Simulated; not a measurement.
# O4Rh2, PBE0: a self-consistent calculation at fixed positions

Program: an electronic-structure code (development build), plane waves with its own PAW datasets. The cell matches entry 1538934 of the Crystallography Open Database, at 1.011 times its volume per atom.

## Input

Lengths are in Å, energies in eV and positions fractional. Keys for the starting density, mixing and convergence are left out.

```yaml
crystal:
  lattice:
    - [4.505594, 0.0, 0.0]
    - [0.0, 4.505594, 0.0]
    - [0.0, 0.0, 3.101422]
  atoms:
    - { symbol: O, position: [0.307, 0.307, 0.0], spin: 0.0 }
    - { symbol: O, position: [0.193, 0.807, 0.5], spin: 0.0 }
    - { symbol: O, position: [0.693, 0.693, 0.0], spin: 0.0 }
    - { symbol: O, position: [0.807, 0.193, 0.5], spin: 0.0 }
    - { symbol: Rh, position: [0.0, 0.0, 0.0], spin: 1.0 }
    - { symbol: Rh, position: [0.5, 0.5, 0.5], spin: 1.0 }
kpoints:
  mp_grid: { grid: [4, 4, 6], shift: [0, 0, 0] }
magnetization:
  spin_polarized: true
scf:
  occupations: { method: fermi_dirac }
hamiltonian:
  pseudopotentials: { kind: paw }
  xc: pbe0
basis:
  ecutwfc: 420
```

## Result

- Free energy: -15072.1175 eV per cell, -2512.0196 eV per atom (its zero depends on the PAW datasets)
- Energy extrapolated to zero smearing: -15072.1140 eV per cell
- Valence electrons: 58
- k-points at the start of the run: 24
- Spin: collinear
- Total spin moment of the cell: about 2.0 μB

Electrons near each atom are the smooth valence density's integral over a sphere (radii in Å: O 0.95, Rh 1.40). The spheres may overlap, only waves up to 11 Å⁻¹ are summed, and the values aren't ionic charges. The spin moments are the program's own, from other spheres that don't overlap.

| Atom | Electrons | Spin moment, μB |
|---|---|---|
| O 1 | 5.73 | 0.21 |
| O 2 | 5.73 | 0.21 |
| O 3 | 5.73 | 0.21 |
| O 4 | 5.73 | 0.21 |
| Rh 5 | 16.90 | 0.46 |
| Rh 6 | 16.90 | 0.46 |

Long-wave Fourier components of the smooth valence density, as its integral over the cell times exp(-iG·r), in electrons:

| h k l | d, Å | Re | Im |
|---|---|---|---|
| 1 1 0 | 3.186 | 24.1 | 0.00 |
| 1 -1 0 | 3.186 | 24.1 | 0.00 |
| 0 1 1 | 2.555 | 12.6 | 0.00 |
| 0 1 -1 | 2.555 | 12.6 | 0.00 |
| 1 0 1 | 2.555 | 12.6 | 0.00 |
| 1 0 -1 | 2.555 | 12.6 | 0.00 |
| 0 2 0 | 2.253 | 5.31 | 0.00 |
| 2 0 0 | 2.253 | 5.31 | 0.00 |
| 1 1 1 | 2.222 | -11.9 | 0.00 |
| 1 1 -1 | 2.222 | -11.9 | 0.00 |
| 1 -1 1 | 2.222 | 11.9 | 0.00 |
| 1 -1 -1 | 2.222 | 11.9 | 0.00 |
| 1 2 0 | 2.015 | 7.47 | 0.00 |
| 1 -2 0 | 2.015 | -7.47 | 0.00 |

This state isn't known to be the ground state.
